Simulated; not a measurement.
# GaO2, B3LYP: a self-consistent calculation at fixed positions

Program: an electronic-structure code (development build), plane waves with its own PAW datasets. The system is an isolated atom, molecule or cluster in a periodic box.

## Input

Lengths are in Å, energies in eV and positions fractional. Keys for the starting density, mixing and convergence are left out.

```yaml
crystal:
  lattice:
    - [13.627054, 0.0, 0.0]
    - [0.0, 13.627054, 0.0]
    - [0.0, 0.0, 13.627054]
  atoms:
    - { symbol: Ga, position: [0.5, 0.5, 0.5] }
    - { symbol: O, position: [0.5, 0.5, 0.615719101] }
    - { symbol: O, position: [0.5, 0.5, 0.384280899] }
kpoints:
  mp_grid: { grid: [1, 1, 1], shift: [0, 0, 0] }
magnetization:
  spin_polarized: false
scf:
  occupations: { method: methfessel_paxton, width: 0.0163 }
hamiltonian:
  pseudopotentials: { kind: paw }
  xc: b3lyp
basis:
  ecutwfc: 420
```

## Result

- Free energy: -4923.6681 eV per cell, -1641.2227 eV per atom (its zero depends on the PAW datasets)
- Valence electrons: 25
- k-points at the start of the run: 1
- Spin: not polarised

Electrons near each atom are the smooth valence density's integral over a sphere (radii in Å: Ga 1.40, O 0.95). The spheres may overlap, only waves up to 11 Å⁻¹ are summed, and the values aren't ionic charges.

| Atom | Electrons |
|---|---|
| Ga 1 | 14.11 |
| O 2 | 5.63 |
| O 3 | 5.63 |

Long-wave Fourier components of the smooth valence density, as its integral over the cell times exp(-iG·r), in electrons:

| h k l | d, Å | Re | Im |
|---|---|---|---|
| 0 0 1 | 13.627 | -21.3 | 0.00 |
| 0 1 0 | 13.627 | -24.5 | 0.00 |
| 1 0 0 | 13.627 | -24.5 | 0.00 |
| 0 1 1 | 9.636 | 20.9 | 0.00 |
| 0 1 -1 | 9.636 | 20.9 | 0.00 |
| 1 0 1 | 9.636 | 20.9 | 0.00 |
| 1 0 -1 | 9.636 | 20.9 | 0.00 |
| 1 1 0 | 9.636 | 24.1 | 0.00 |
| 1 -1 0 | 9.636 | 24.1 | 0.00 |
| 1 1 1 | 7.868 | -20.6 | 0.00 |
| 1 1 -1 | 7.868 | -20.6 | 0.00 |
| 1 -1 1 | 7.868 | -20.6 | 0.00 |
| 1 -1 -1 | 7.868 | -20.6 | 0.00 |
| 0 0 2 | 6.814 | 12.6 | 0.00 |

This state isn't known to be the ground state.
